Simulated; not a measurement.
# Mg2In4S8, a composed functional: a self-consistent calculation at fixed positions

Program: an electronic-structure code (development build), plane waves with its own PAW datasets. The cell is strained, with displaced atoms. It was generated, and needn't be a real material.

## Input

Lengths are in Å, energies in eV and positions fractional. Keys for the starting density, mixing and convergence are left out.

```yaml
crystal:
  lattice:
    - [0.002015, 5.32488, 5.295457]
    - [5.292913, 0.018104, 5.279368]
    - [5.299741, 5.315618, 0.011277]
  atoms:
    - { symbol: Mg, position: [0.997053, 0.044351, 0.005263] }
    - { symbol: Mg, position: [0.261418, 0.216263, 0.270353] }
    - { symbol: In, position: [0.620899, 0.611585, 0.65665] }
    - { symbol: In, position: [0.099179, 0.620018, 0.655001] }
    - { symbol: In, position: [0.628519, 0.602605, 0.179589] }
    - { symbol: In, position: [0.550373, 0.110255, 0.673253] }
    - { symbol: S, position: [0.387806, 0.383095, 0.364807] }
    - { symbol: S, position: [0.475374, 0.848778, 0.804157] }
    - { symbol: S, position: [0.34525, 0.39592, 0.853434] }
    - { symbol: S, position: [0.824623, 0.480006, 0.89044] }
    - { symbol: S, position: [0.837535, 0.367525, 0.403956] }
    - { symbol: S, position: [0.929358, 0.844386, 0.837484] }
    - { symbol: S, position: [0.382143, 0.828157, 0.365448] }
    - { symbol: S, position: [0.848976, 0.840421, 0.448183] }
kpoints:
  mp_grid: { grid: [3, 3, 3], shift: [0.5, 0.0, 0.0] }
magnetization:
  spin_polarized: false
scf:
  occupations: { method: fermi_dirac }
  lower_state_search: "off"
hamiltonian:
  pseudopotentials: { kind: paw }
  xc: { exchange: { pbe: 0.39, slater: 0.61 }, correlation: vwn5 }
basis:
  ecutwfc: 420
```

## Result

- Free energy: -33079.4738 eV per cell, -2362.8196 eV per atom (its zero depends on the PAW datasets)
- Energy extrapolated to zero smearing: -33079.4737 eV per cell
- Valence electrons: 120
- k-points at the start of the run: 14
- Spin: not polarised

Electrons near each atom are the smooth valence density's integral over a sphere (radii in Å: Mg 1.40, In 1.40, S 1.32). The spheres may overlap, only waves up to 11 Å⁻¹ are summed, and the values aren't ionic charges.

| Atom | Electrons |
|---|---|
| Mg 1 | 8.67 |
| Mg 2 | 9.03 |
| In 3 | 11.92 |
| In 4 | 12.05 |
| In 5 | 11.99 |
| In 6 | 12.05 |
| S 7 | 5.46 |
| S 8 | 6.24 |
| S 9 | 5.48 |
| S 10 | 5.75 |
| S 11 | 5.44 |
| S 12 | 5.52 |
| S 13 | 5.58 |
| S 14 | 5.52 |

Long-wave Fourier components of the smooth valence density, as its integral over the cell times exp(-iG·r), in electrons:

| h k l | d, Å | Re | Im |
|---|---|---|---|
| 1 1 1 | 6.127 | -10.5 | -14.2 |
| 1 0 0 | 6.124 | -11.8 | 7.39 |
| 0 0 1 | 6.110 | -9.41 | 13.1 |
| 0 1 0 | 6.100 | -11.6 | 9.46 |
| 1 0 1 | 5.311 | 3.09 | 1.56 |
| 0 1 1 | 5.295 | -5.71 | -3.00 |
| 1 1 0 | 5.282 | -7.33 | -4.19 |
| 2 1 1 | 3.755 | 13.3 | 4.91 |
| 1 1 2 | 3.753 | 16.2 | 2.14 |
| 1 -1 0 | 3.747 | 17.4 | -7.25 |
| 1 0 -1 | 3.741 | 15.6 | 1.10 |
| 1 2 1 | 3.738 | 17.0 | -3.46 |
| 0 1 -1 | 3.736 | 17.1 | -3.44 |
| 2 1 2 | 3.206 | 7.82 | -25.7 |

This state isn't known to be the ground state.
